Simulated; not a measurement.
# Bi2Zn2, a composed functional: a self-consistent calculation at fixed positions

Program: an electronic-structure code (development build), plane waves with its own PAW datasets. The cell is strained, with displaced atoms. It was generated, and needn't be a real material.

## Input

Lengths are in Å, energies in eV and positions fractional. Keys for the starting density, mixing and convergence are left out.

```yaml
crystal:
  lattice:
    - [2.273521, 3.964018, -0.008015]
    - [-2.276541, 3.965762, -0.006295]
    - [-0.002773, -0.01332, 7.314749]
  atoms:
    - { symbol: Bi, position: [0.346092, 0.335079, 0.3605] }
    - { symbol: Bi, position: [0.678289, 0.659291, 0.893126] }
    - { symbol: Zn, position: [0.360064, 0.282053, 0.98131] }
    - { symbol: Zn, position: [0.610801, 0.696138, 0.493498] }
kpoints:
  mp_grid: { grid: [5, 5, 3], shift: [0.5, 0.5, 0.0] }
magnetization:
  spin_polarized: false
scf:
  occupations: { method: fermi_dirac }
  lower_state_search: "off"
hamiltonian:
  pseudopotentials: { kind: paw }
  xc:
    exchange: { pbe: { weight: 1.0, kappa: 1.265, mu: 0.2491 } }
    correlation: pbesol
basis:
  ecutwfc: 420
```

## Result

- Free energy: -31640.0851 eV per cell, -7910.0213 eV per atom (its zero depends on the PAW datasets)
- Energy extrapolated to zero smearing: -31640.0251 eV per cell
- Valence electrons: 54
- k-points at the start of the run: 38
- Spin: not polarised

Electrons near each atom are the smooth valence density's integral over a sphere (radii in Å: Bi 1.40, Zn 1.40). The spheres may overlap, only waves up to 11 Å⁻¹ are summed, and the values aren't ionic charges.

| Atom | Electrons |
|---|---|
| Bi 1 | 12.85 |
| Bi 2 | 12.89 |
| Zn 3 | 11.23 |
| Zn 4 | 11.09 |

Long-wave Fourier components of the smooth valence density, as its integral over the cell times exp(-iG·r), in electrons:

| h k l | d, Å | Re | Im |
|---|---|---|---|
| 0 0 1 | 7.315 | 1.83 | -1.08 |
| 1 1 0 | 3.965 | -18.9 | -0.95 |
| 0 1 0 | 3.948 | -15.6 | -0.55 |
| 1 0 0 | 3.945 | -23.5 | -0.47 |
| 0 0 2 | 3.657 | 18.7 | 21.5 |
| 1 1 -1 | 3.491 | -13.8 | 4.69 |
| 1 1 1 | 3.480 | 6.22 | 3.57 |
| 1 0 -1 | 3.476 | 11.2 | -2.65 |
| 0 1 -1 | 3.476 | 9.70 | -6.77 |
| 0 1 1 | 3.473 | -9.04 | -5.94 |
| 1 0 1 | 3.469 | -8.39 | -0.42 |
| 1 1 -2 | 2.693 | -6.65 | 3.94 |
| 1 0 -2 | 2.685 | -11.5 | 10.1 |
| 0 1 -2 | 2.684 | -5.67 | 9.97 |

This state isn't known to be the ground state.
